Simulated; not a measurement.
# C2, r2SCAN: a self-consistent calculation at fixed positions

Program: an electronic-structure code (development build), plane waves with its own PAW datasets. The cell matches entry 9012296 of the Crystallography Open Database, at 1.025 times its volume per atom.

## Input

Lengths are in Å, energies in eV and positions fractional. Keys for the starting density, mixing and convergence are left out.

```yaml
crystal:
  lattice:
    - [0.0, 1.79791655, 1.79791655]
    - [1.79791655, 0.0, 1.79791655]
    - [1.79791655, 1.79791655, 0.0]
  atoms:
    - { symbol: C, position: [0.0, 0.0, 0.0] }
    - { symbol: C, position: [0.25, 0.25, 0.25] }
kpoints:
  mp_grid: { grid: [8, 8, 8], shift: [0.0, 0.0, 0.0] }
magnetization:
  spin_polarized: false
scf:
  occupations: { method: fermi_dirac }
  lower_state_search: "off"
hamiltonian:
  pseudopotentials: { kind: paw }
  xc: r2scan
basis:
  ecutwfc: 500
```

## Result

- Free energy: -503.0968 eV per cell, -251.5484 eV per atom (its zero depends on the PAW datasets)
- Energy extrapolated to zero smearing: -503.0968 eV per cell
- Valence electrons: 8
- k-points at the start of the run: 29
- Spin: not polarised

Electrons near each atom are the smooth valence density's integral over a sphere (radii in Å: C 1.06). The spheres may overlap, only waves up to 11 Å⁻¹ are summed, and the values aren't ionic charges.

| Atom | Electrons |
|---|---|
| C 1 | 4.65 |
| C 2 | 4.65 |

Long-wave Fourier components of the smooth valence density, as its integral over the cell times exp(-iG·r), in electrons:

| h k l | d, Å | Re | Im |
|---|---|---|---|
| 0 0 1 | 2.076 | 1.39 | -1.39 |
| 0 1 0 | 2.076 | 1.39 | -1.39 |
| 1 0 0 | 2.076 | 1.39 | -1.39 |
| 1 1 1 | 2.076 | 1.39 | 1.39 |
| 0 1 -1 | 1.271 | 0.38 | 0.00 |
| 1 0 -1 | 1.271 | 0.38 | 0.00 |
| 1 1 2 | 1.271 | 0.38 | 0.00 |
| 1 2 1 | 1.271 | 0.38 | 0.00 |
| 1 -1 0 | 1.271 | 0.38 | 0.00 |
| 2 1 1 | 1.271 | 0.38 | 0.00 |
| 0 1 2 | 1.084 | -0.02 | -0.02 |
| 0 2 1 | 1.084 | -0.02 | -0.02 |
| 1 0 2 | 1.084 | -0.02 | -0.02 |
| 1 1 -1 | 1.084 | -0.02 | 0.02 |

This state isn't known to be the ground state.
